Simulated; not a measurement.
# Sr2Ag2Bi, r2SCAN: a self-consistent calculation at fixed positions

Program: an electronic-structure code (development build), plane waves with its own PAW datasets. The cell is a crystal's, with a point defect. It was generated, and needn't be a real material.

## Input

Lengths are in Å, energies in eV and positions fractional. Keys for the starting density, mixing and convergence are left out.

```yaml
crystal:
  lattice:
    - [4.769926, -0.032488, -0.050025]
    - [-2.413099, 4.229684, 0.032584]
    - [-0.086999, 0.015206, 8.301262]
  atoms:
    - { symbol: Sr, position: [0.993107, 0.965207, 0.98499] }
    - { symbol: Sr, position: [0.012996, 0.976903, 0.522567] }
    - { symbol: Ag, position: [0.331446, 0.675881, 0.252796] }
    - { symbol: Ag, position: [0.694565, 0.343891, 0.765836] }
    - { symbol: Bi, position: [0.278509, 0.676777, 0.78037] }
kpoints:
  mp_grid: { grid: [4, 4, 2], shift: [0.5, 0.5, 0.5] }
magnetization:
  spin_polarized: false
scf:
  occupations: { method: fermi_dirac }
  lower_state_search: "off"
hamiltonian:
  pseudopotentials: { kind: paw }
  xc: r2scan
basis:
  ecutwfc: 500
```

## Result

- Free energy: -34729.8182 eV per cell, -6945.9636 eV per atom (its zero depends on the PAW datasets)
- Energy extrapolated to zero smearing: -34729.7792 eV per cell
- Valence electrons: 73
- k-points at the start of the run: 16
- Spin: not polarised

Electrons near each atom are the smooth valence density's integral over a sphere (radii in Å: Sr 1.40, Ag 1.40, Bi 1.40). The spheres may overlap, only waves up to 11 Å⁻¹ are summed, and the values aren't ionic charges.

| Atom | Electrons |
|---|---|
| Sr 1 | 8.04 |
| Sr 2 | 7.98 |
| Ag 3 | 17.96 |
| Ag 4 | 18.29 |
| Bi 5 | 13.19 |

Long-wave Fourier components of the smooth valence density, as its integral over the cell times exp(-iG·r), in electrons:

| h k l | d, Å | Re | Im |
|---|---|---|---|
| 0 0 1 | 8.300 | 4.11 | 15.3 |
| 0 1 0 | 4.213 | -7.77 | 12.8 |
| 1 -1 0 | 4.174 | -13.9 | 4.17 |
| 0 0 2 | 4.150 | -27.8 | 6.91 |
| 1 0 0 | 4.127 | -2.15 | -9.58 |
| 0 1 1 | 3.762 | 14.5 | -3.74 |
| 1 -1 -1 | 3.760 | -20.3 | 6.74 |
| 0 1 -1 | 3.752 | -17.6 | 5.05 |
| 1 0 -1 | 3.720 | 16.0 | -1.43 |
| 1 -1 1 | 3.700 | 16.0 | -6.65 |
| 1 0 1 | 3.671 | -17.1 | 2.36 |
| 1 -1 -2 | 2.973 | 29.0 | -2.04 |
| 0 1 2 | 2.962 | 23.4 | -9.14 |
| 0 1 -2 | 2.951 | 25.2 | -2.54 |

This state isn't known to be the ground state.
